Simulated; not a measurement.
# Cr2O6Ba2, r2SCAN: a self-consistent calculation at fixed positions

Program: an electronic-structure code (development build), plane waves with its own PAW datasets. The cell is a known structure type with other elements put in, at an estimated volume. It was generated, and needn't be a real material.

## Input

Lengths are in Å, energies in eV and positions fractional. Keys for the starting density, mixing and convergence are left out.

```yaml
crystal:
  lattice:
    - [0.0, 3.84624035, 3.84624035]
    - [3.84624035, 0.0, 3.84624035]
    - [3.84624035, 3.84624035, 0.0]
  atoms:
    - { symbol: Cr, position: [0.0, 0.0, 0.0], spin: 2.0 }
    - { symbol: Cr, position: [0.5, 0.5, 0.5], spin: 2.0 }
    - { symbol: O, position: [0.75, 0.25, 0.25] }
    - { symbol: O, position: [0.25, 0.75, 0.75] }
    - { symbol: O, position: [0.25, 0.75, 0.25] }
    - { symbol: O, position: [0.75, 0.25, 0.75] }
    - { symbol: O, position: [0.25, 0.25, 0.75] }
    - { symbol: O, position: [0.75, 0.75, 0.25] }
    - { symbol: Ba, position: [0.25, 0.25, 0.25] }
    - { symbol: Ba, position: [0.75, 0.75, 0.75] }
kpoints:
  mp_grid: { grid: [4, 4, 4], shift: [0.0, 0.0, 0.0] }
magnetization:
  spin_polarized: true
scf:
  occupations: { method: fermi_dirac, width: 0.0693 }
hamiltonian:
  pseudopotentials: { kind: paw }
  xc: r2scan
basis:
  ecutwfc: 500
```

## Result

- Free energy: -22115.8117 eV per cell, -2211.5812 eV per atom (its zero depends on the PAW datasets)
- Energy extrapolated to zero smearing: -22115.7556 eV per cell
- Valence electrons: 84
- k-points at the start of the run: 8
- Spin: collinear
- Total spin moment of the cell: about 4.0 μB

Electrons near each atom are the smooth valence density's integral over a sphere (radii in Å: Cr 1.40, O 0.95, Ba 1.40). The spheres may overlap, only waves up to 11 Å⁻¹ are summed, and the values aren't ionic charges. The spin moments are the program's own, from other spheres that don't overlap.

| Atom | Electrons | Spin moment, μB |
|---|---|---|
| Cr 1 | 14.53 | 1.73 |
| Cr 2 | 14.53 | 1.73 |
| O 3 | 5.77 | -0.02 |
| O 4 | 5.77 | -0.02 |
| O 5 | 5.77 | -0.02 |
| O 6 | 5.77 | -0.02 |
| O 7 | 5.77 | -0.02 |
| O 8 | 5.77 | -0.02 |
| Ba 9 | 7.51 | -0.01 |
| Ba 10 | 7.51 | -0.01 |

Long-wave Fourier components of the smooth valence density, as the integral over the cell of the density times exp(-iG·r), in electrons:

| h k l | d, Å | Re | Im |
|---|---|---|---|
| 1 1 0 | 3.846 | 21.1 | 0.00 |
| 0 1 1 | 3.846 | 21.1 | 0.00 |
| 1 0 1 | 3.846 | 21.1 | 0.00 |
| 0 1 -1 | 2.720 | 14.3 | 0.00 |
| 1 0 -1 | 2.720 | 14.3 | 0.00 |
| 1 2 1 | 2.720 | 14.3 | 0.00 |
| 1 -1 0 | 2.720 | 14.3 | 0.00 |
| 2 1 1 | 2.720 | 14.3 | 0.00 |
| 1 1 2 | 2.720 | 14.3 | 0.00 |
| 0 2 0 | 2.221 | -9.45 | 0.00 |
| 2 0 0 | 2.221 | -9.45 | 0.00 |
| 0 0 2 | 2.221 | -9.45 | 0.00 |
| 2 2 2 | 2.221 | -9.45 | 0.00 |
| 2 2 0 | 1.923 | 31.2 | 0.00 |

This state isn't known to be the ground state.
